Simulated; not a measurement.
# PLiS4Zn, a composed functional: a self-consistent calculation at fixed positions

Program: an electronic-structure code (development build), plane waves with its own PAW datasets. The cell is a slab in vacuum. It was generated, and needn't be a real material.

## Input

Lengths are in Å, energies in eV and positions fractional. Keys for the starting density, mixing and convergence are left out.

```yaml
crystal:
  lattice:
    - [5.879182, 0.0, 0.0]
    - [2.555412, -5.026366, 0.0]
    - [0.0, 0.0, 20.87998253]
  atoms:
    - { symbol: P, position: [0.177605, 0.207513, 0.42139499] }
    - { symbol: Li, position: [0.144622, 0.173099, 0.59291154] }
    - { symbol: S, position: [0.834584, 0.575713, 0.57928482] }
    - { symbol: S, position: [0.106366, 0.929038, 0.49228962] }
    - { symbol: S, position: [0.444237, 0.267356, 0.45522927] }
    - { symbol: S, position: [0.894782, 0.572601, 0.40708846] }
    - { symbol: Zn, position: [0.794718, 0.834794, 0.48404263] }
kpoints:
  mp_grid: { grid: [4, 4, 1], shift: [0.5, 0.5, 0.0] }
magnetization:
  spin_polarized: false
scf:
  occupations: { method: fermi_dirac }
  lower_state_search: "off"
hamiltonian:
  pseudopotentials: { kind: paw }
  xc:
    exchange: { pbe: { weight: 1.0, kappa: 0.671, mu: 0.1326 } }
    correlation: { pbe: { weight: 1.0, beta: 0.0637 } }
efield:
  axis: 3
  dipole_correction: true
basis:
  ecutwfc: 420
```

## Result

- Free energy: -7757.3459 eV per cell, -1108.1923 eV per atom (its zero depends on the PAW datasets)
- Energy extrapolated to zero smearing: -7757.2748 eV per cell
- Valence electrons: 44
- k-points at the start of the run: 8
- Spin: not polarised

Electrons near each atom are the smooth valence density's integral over a sphere (radii in Å: P 1.39, Li 1.40, S 1.32, Zn 1.40). The spheres may overlap, only waves up to 11 Å⁻¹ are summed, and the values aren't ionic charges.

| Atom | Electrons |
|---|---|
| P 1 | 5.19 |
| Li 2 | 2.63 |
| S 3 | 5.13 |
| S 4 | 5.29 |
| S 5 | 5.53 |
| S 6 | 5.59 |
| Zn 7 | 11.78 |

Long-wave Fourier components of the smooth valence density, as its integral over the cell times exp(-iG·r), in electrons:

| h k l | d, Å | Re | Im |
|---|---|---|---|
| 0 0 1 | 20.880 | -40.3 | -4.26 |
| 0 0 2 | 10.440 | 30.5 | 7.47 |
| 0 0 3 | 6.960 | -18.5 | -9.12 |
| 1 0 0 | 5.241 | 11.1 | 7.64 |
| 0 0 4 | 5.220 | 8.06 | 9.41 |
| 1 0 1 | 5.083 | -10.3 | -7.32 |
| 1 0 -1 | 5.083 | -9.37 | -7.22 |
| 0 1 0 | 5.026 | 2.32 | 5.31 |
| 1 1 0 | 4.904 | -15.2 | 3.20 |
| 0 1 1 | 4.887 | -3.86 | -5.73 |
| 0 1 -1 | 4.887 | -2.66 | -5.29 |
| 1 1 1 | 4.774 | 15.9 | -2.08 |
| 1 1 -1 | 4.774 | 10.7 | -5.92 |
| 1 0 2 | 4.684 | 7.30 | 6.22 |

This state isn't known to be the ground state.
